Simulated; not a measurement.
# LiCdP, PBE: a self-consistent calculation at fixed positions

Program: an electronic-structure code (development build), plane waves with its own PAW datasets. The cell is a known structure type with other elements put in, then strained and with its atoms displaced. It was generated, and needn't be a real material.

## Input

Lengths are in Å, energies in eV and positions fractional. Keys for the starting density, mixing and convergence are left out.

```yaml
crystal:
  lattice:
    - [-0.002041, 3.084187, 3.078791]
    - [3.076784, 0.001088, 3.075662]
    - [3.07627, 3.080544, 0.001602]
  atoms:
    - { symbol: Li, position: [0.744904, 0.745963, 0.80371] }
    - { symbol: Cd, position: [0.229191, 0.251819, 0.212982] }
    - { symbol: P, position: [0.913591, 0.054819, 0.009259] }
kpoints:
  mp_grid: { grid: [5, 5, 5], shift: [0.5, 0.5, 0.5] }
magnetization:
  spin_polarized: false
scf:
  occupations: { method: fermi_dirac }
  lower_state_search: "off"
hamiltonian:
  pseudopotentials: { kind: paw }
  xc: pbe
basis:
  ecutwfc: 420
```

## Result

- Free energy: -9215.9743 eV per cell, -3071.9914 eV per atom (its zero depends on the PAW datasets)
- Energy extrapolated to zero smearing: -9215.9742 eV per cell
- Valence electrons: 28
- k-points at the start of the run: 63
- Spin: not polarised

Electrons near each atom are the smooth valence density's integral over a sphere (radii in Å: Li 1.40, Cd 1.40, P 1.39). The spheres may overlap, only waves up to 11 Å⁻¹ are summed, and the values aren't ionic charges.

| Atom | Electrons |
|---|---|
| Li 1 | 2.79 |
| Cd 2 | 18.81 |
| P 3 | 4.56 |

Long-wave Fourier components of the smooth valence density, as the integral over the cell of the density times exp(-iG·r), in electrons:

| h k l | d, Å | Re | Im |
|---|---|---|---|
| 1 0 0 | 3.558 | 4.05 | -11.4 |
| 1 1 1 | 3.555 | -3.20 | 12.4 |
| 0 1 0 | 3.553 | 2.11 | -13.7 |
| 0 0 1 | 3.553 | 6.58 | -12.7 |
| 1 0 1 | 3.082 | -12.9 | -3.37 |
| 0 1 1 | 3.078 | -13.3 | -3.19 |
| 1 1 0 | 3.076 | -13.5 | -1.35 |
| 2 1 1 | 2.179 | 11.0 | 4.68 |
| 1 -1 0 | 2.179 | 12.0 | 1.83 |
| 1 1 2 | 2.177 | 10.3 | 4.79 |
| 1 0 -1 | 2.176 | 12.1 | -0.20 |
| 0 1 -1 | 2.176 | 11.8 | -2.05 |
| 1 2 1 | 2.175 | 11.6 | 2.94 |
| 2 0 1 | 1.859 | -4.34 | 6.09 |

This state isn't known to be the ground state.
